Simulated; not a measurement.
# Hg8Mo4, r2SCAN: a self-consistent calculation at fixed positions

Program: an electronic-structure code (development build), plane waves with its own PAW datasets. The cell is a known structure type with other elements put in, at an estimated volume. It was generated, and needn't be a real material.

## Input

Lengths are in Å, energies in eV and positions fractional. Keys for the starting density, mixing and convergence are left out.

```yaml
crystal:
  lattice:
    - [6.917243, 0.0, 0.0]
    - [0.0, 3.763425, 0.0]
    - [0.0, 0.0, 9.358943]
  atoms:
    - { symbol: Hg, position: [0.865, 0.25, 0.0407] }
    - { symbol: Hg, position: [0.635, 0.75, 0.5407] }
    - { symbol: Hg, position: [0.365, 0.25, 0.4593] }
    - { symbol: Hg, position: [0.135, 0.75, 0.9593] }
    - { symbol: Mo, position: [0.2498, 0.25, 0.1716] }
    - { symbol: Mo, position: [0.2502, 0.75, 0.6716] }
    - { symbol: Mo, position: [0.7498, 0.25, 0.3284] }
    - { symbol: Mo, position: [0.7502, 0.75, 0.8284] }
    - { symbol: Hg, position: [0.9369, 0.25, 0.6319] }
    - { symbol: Hg, position: [0.5631, 0.75, 0.1319] }
    - { symbol: Hg, position: [0.4369, 0.25, 0.8681] }
    - { symbol: Hg, position: [0.0631, 0.75, 0.3681] }
kpoints:
  mp_grid: { grid: [3, 5, 2], shift: [0.5, 0.5, 0.5] }
magnetization:
  spin_polarized: false
scf:
  occupations: { method: fermi_dirac }
  lower_state_search: "off"
hamiltonian:
  pseudopotentials: { kind: paw }
  xc: r2scan
basis:
  ecutwfc: 500
```

## Result

- Free energy: -130481.0360 eV per cell, -10873.4197 eV per atom (its zero depends on the PAW datasets)
- Energy extrapolated to zero smearing: -130480.8001 eV per cell
- Valence electrons: 216
- k-points at the start of the run: 6
- Spin: not polarised

Electrons near each atom are the smooth valence density's integral over a sphere (radii in Å: Hg 1.40, Mo 1.40). The spheres may overlap, only waves up to 11 Å⁻¹ are summed, and the values aren't ionic charges.

| Atom | Electrons |
|---|---|
| Hg 1 | 18.83 |
| Hg 2 | 18.83 |
| Hg 3 | 18.83 |
| Hg 4 | 18.83 |
| Mo 5 | 12.38 |
| Mo 6 | 12.38 |
| Mo 7 | 12.38 |
| Mo 8 | 12.38 |
| Hg 9 | 18.71 |
| Hg 10 | 18.71 |
| Hg 11 | 18.71 |
| Hg 12 | 18.71 |

Long-wave Fourier components of the smooth valence density, as its integral over the cell times exp(-iG·r), in electrons:

| h k l | d, Å | Re | Im |
|---|---|---|---|
| 1 0 1 | 5.563 | 1.18 | 0.00 |
| 1 0 -1 | 5.563 | 1.18 | 0.00 |
| 0 0 2 | 4.679 | 27.1 | 0.00 |
| 1 0 2 | 3.876 | 12.8 | 0.00 |
| 1 0 -2 | 3.876 | -12.8 | 0.00 |
| 0 1 1 | 3.492 | -3.99 | 0.00 |
| 0 1 -1 | 3.492 | 3.99 | 0.00 |
| 2 0 0 | 3.459 | -2.95 | 0.00 |
| 2 0 1 | 3.244 | -14.6 | 0.00 |
| 2 0 -1 | 3.244 | 14.6 | 0.00 |
| 1 1 1 | 3.117 | 8.98 | 0.00 |
| 1 1 -1 | 3.117 | 8.98 | 0.00 |
| 1 -1 1 | 3.117 | -8.98 | 0.00 |
| 1 -1 -1 | 3.117 | -8.98 | 0.00 |

This state isn't known to be the ground state.
